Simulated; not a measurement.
# Ni6La4, PBE: a self-consistent calculation at fixed positions

Program: an electronic-structure code (development build), plane waves with its own PAW datasets. The cell matches entry 1540869 of the Crystallography Open Database, at 1.030 times its volume per atom.

## Input

Lengths are in Å, energies in eV and positions fractional. Keys for the starting density, mixing and convergence are left out.

```yaml
crystal:
  lattice:
    - [2.5822255, 4.91399462, 0.0]
    - [2.5822255, -4.91399462, 0.0]
    - [0.0, 0.0, -7.98582195]
  atoms:
    - { symbol: Ni, position: [0.669, 0.831, 0.75] }
    - { symbol: Ni, position: [0.831, 0.669, 0.25] }
    - { symbol: Ni, position: [0.331, 0.169, 0.25] }
    - { symbol: Ni, position: [0.169, 0.331, 0.75] }
    - { symbol: Ni, position: [0.0, 0.0, 0.0] }
    - { symbol: Ni, position: [0.5, 0.5, 0.5] }
    - { symbol: La, position: [0.6563, 0.3437, 0.9096] }
    - { symbol: La, position: [0.8437, 0.1563, 0.4096] }
    - { symbol: La, position: [0.3437, 0.6563, 0.0904] }
    - { symbol: La, position: [0.1563, 0.8437, 0.5904] }
kpoints:
  mp_grid: { grid: [4, 4, 3], shift: [0.5, 0.5, 0.5] }
magnetization:
  spin_polarized: true
scf:
  occupations: { method: fermi_dirac, width: 0.0923 }
hamiltonian:
  pseudopotentials: { kind: paw }
  xc: pbe
basis:
  ecutwfc: 420
```

## Result

- Free energy: -60041.9418 eV per cell, -6004.1942 eV per atom (its zero depends on the PAW datasets)
- Energy extrapolated to zero smearing: -60041.8056 eV per cell
- Valence electrons: 152
- k-points at the start of the run: 12
- Spin: collinear, with every site's spin moment under 0.01 μB

Electrons near each atom are the smooth valence density's integral over a sphere (radii in Å: Ni 1.38, La 1.40). The spheres may overlap, only waves up to 11 Å⁻¹ are summed, and the values aren't ionic charges.

| Atom | Electrons |
|---|---|
| Ni 1 | 17.63 |
| Ni 2 | 17.63 |
| Ni 3 | 17.63 |
| Ni 4 | 17.63 |
| Ni 5 | 17.57 |
| Ni 6 | 17.57 |
| La 7 | 8.31 |
| La 8 | 8.31 |
| La 9 | 8.31 |
| La 10 | 8.31 |

Long-wave Fourier components of the smooth valence density, as its integral over the cell times exp(-iG·r), in electrons:

| h k l | d, Å | Re | Im |
|---|---|---|---|
| 1 -1 0 | 4.914 | 55.1 | 0.00 |
| 1 -1 1 | 4.185 | -40.3 | 0.00 |
| 1 -1 -1 | 4.185 | 40.3 | 0.00 |
| 0 0 2 | 3.993 | -20.5 | 0.00 |
| 0 1 1 | 3.967 | 19.4 | 0.00 |
| 0 1 -1 | 3.967 | 19.4 | 0.00 |
| 1 0 1 | 3.967 | 19.4 | 0.00 |
| 1 0 -1 | 3.967 | 19.4 | 0.00 |
| 1 -1 2 | 3.099 | -4.09 | 0.00 |
| 1 -1 -2 | 3.099 | -4.09 | 0.00 |
| 0 1 2 | 3.007 | 12.1 | 0.00 |
| 0 1 -2 | 3.007 | -12.1 | 0.00 |
| 1 0 2 | 3.007 | -12.1 | 0.00 |
| 1 0 -2 | 3.007 | 12.1 | 0.00 |

This state isn't known to be the ground state.
